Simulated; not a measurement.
# RbH, r2SCAN: a self-consistent calculation at fixed positions

Program: an electronic-structure code (development build), plane waves with its own PAW datasets. The cell is a known structure type with other elements put in, then strained and with its atoms displaced. It was generated, and needn't be a real material.

## Input

Lengths are in Å, energies in eV and positions fractional. Keys for the starting density, mixing and convergence are left out.

```yaml
crystal:
  lattice:
    - [-0.075419, 2.909729, 3.017788]
    - [2.972476, -0.036658, 2.979027]
    - [2.976205, 2.874697, -0.040387]
  atoms:
    - { symbol: Rb, position: [0.986476, 0.984775, 0.013829] }
    - { symbol: H, position: [0.517187, 0.501293, 0.491423] }
kpoints:
  mp_grid: { grid: [5, 5, 5], shift: [0.0, 0.5, 0.5] }
magnetization:
  spin_polarized: false
scf:
  occupations: { method: fermi_dirac, width: 0.0324 }
  lower_state_search: "off"
hamiltonian:
  pseudopotentials: { kind: paw }
  xc: r2scan
basis:
  ecutwfc: 500
```

## Result

- Free energy: -3294.4427 eV per cell, -1647.2213 eV per atom (its zero depends on the PAW datasets)
- Energy extrapolated to zero smearing: -3294.4427 eV per cell
- Valence electrons: 10
- k-points at the start of the run: 63
- Spin: not polarised

Electrons near each atom are the smooth valence density's integral over a sphere (radii in Å: Rb 1.40, H 0.66). The spheres may overlap, only waves up to 11 Å⁻¹ are summed, and the values aren't ionic charges.

| Atom | Electrons |
|---|---|
| Rb 1 | 7.47 |
| H 2 | 0.61 |

Long-wave Fourier components of the smooth valence density, as the integral over the cell of the density times exp(-iG·r), in electrons:

| h k l | d, Å | Re | Im |
|---|---|---|---|
| 1 0 0 | 3.497 | 3.97 | 0.52 |
| 0 0 1 | 3.441 | 3.91 | -0.47 |
| 0 1 0 | 3.439 | 3.90 | 0.47 |
| 1 1 1 | 3.382 | 3.84 | 0.51 |
| 1 1 0 | 3.018 | 5.03 | 0.66 |
| 0 1 1 | 3.011 | 5.09 | 0.08 |
| 1 0 1 | 2.910 | 4.88 | -0.05 |
| 1 0 -1 | 2.160 | 2.76 | 0.31 |
| 1 -1 0 | 2.118 | 2.66 | -0.07 |
| 1 2 1 | 2.104 | 2.58 | 0.37 |
| 0 1 -1 | 2.096 | 2.56 | 0.35 |
| 2 1 1 | 2.094 | 2.55 | 0.29 |
| 1 1 2 | 2.067 | 2.50 | 0.01 |
| 1 -1 -1 | 1.836 | 1.01 | 0.16 |

This state isn't known to be the ground state.
